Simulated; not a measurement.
# Na2Ge2Al2, PBE: a self-consistent calculation at fixed positions

Program: an electronic-structure code (development build), plane waves with its own PAW datasets. The cell is strained, with displaced atoms. It was generated, and needn't be a real material.

## Input

Lengths are in Å, energies in eV and positions fractional. Keys for the starting density, mixing and convergence are left out.

```yaml
crystal:
  lattice:
    - [4.287844, -0.051014, -0.067929]
    - [-0.051014, 4.282036, 0.02917]
    - [-0.12116, 0.052028, 7.772329]
  atoms:
    - { symbol: Na, position: [0.245568, 0.248054, 0.624979] }
    - { symbol: Na, position: [0.767045, 0.728417, 0.373414] }
    - { symbol: Ge, position: [0.242195, 0.23604, 0.213482] }
    - { symbol: Ge, position: [0.745554, 0.752729, 0.78894] }
    - { symbol: Al, position: [0.742653, 0.227854, 0.01073] }
    - { symbol: Al, position: [0.218557, 0.719736, 0.991118] }
kpoints:
  mp_grid: { grid: [4, 4, 3], shift: [0.0, 0.0, 0.5] }
magnetization:
  spin_polarized: false
scf:
  occupations: { method: fermi_dirac }
  lower_state_search: "off"
hamiltonian:
  pseudopotentials: { kind: paw }
  xc: pbe
basis:
  ecutwfc: 420
```

## Result

- Free energy: -12638.6109 eV per cell, -2106.4351 eV per atom (its zero depends on the PAW datasets)
- Energy extrapolated to zero smearing: -12638.5762 eV per cell
- Valence electrons: 52
- k-points at the start of the run: 26
- Spin: not polarised

Electrons near each atom are the smooth valence density's integral over a sphere (radii in Å: Na 1.40, Ge 1.40, Al 1.40). The spheres may overlap, only waves up to 11 Å⁻¹ are summed, and the values aren't ionic charges.

| Atom | Electrons |
|---|---|
| Na 1 | 8.21 |
| Na 2 | 8.21 |
| Ge 3 | 12.92 |
| Ge 4 | 12.93 |
| Al 5 | 1.97 |
| Al 6 | 1.97 |

Long-wave Fourier components of the smooth valence density, as the integral over the cell of the density times exp(-iG·r), in electrons:

| h k l | d, Å | Re | Im |
|---|---|---|---|
| 0 0 1 | 7.769 | -0.92 | -0.13 |
| 1 0 0 | 4.285 | 1.45 | -0.01 |
| 0 1 0 | 4.281 | 0.23 | -0.03 |
| 0 0 2 | 3.885 | -17.8 | 0.28 |
| 1 0 -1 | 3.803 | 10.5 | 1.49 |
| 0 1 1 | 3.770 | -10.4 | 0.25 |
| 0 1 -1 | 3.729 | 11.9 | 0.27 |
| 1 0 1 | 3.704 | -11.2 | -0.95 |
| 1 -1 0 | 3.065 | 31.8 | -1.40 |
| 1 1 0 | 2.994 | -31.6 | -1.60 |
| 1 0 -2 | 2.924 | 21.5 | -0.21 |
| 0 1 2 | 2.895 | -22.6 | -1.30 |
| 1 -1 -1 | 2.882 | -3.49 | 1.02 |
| 0 1 -2 | 2.858 | 20.7 | 1.22 |

This state isn't known to be the ground state.
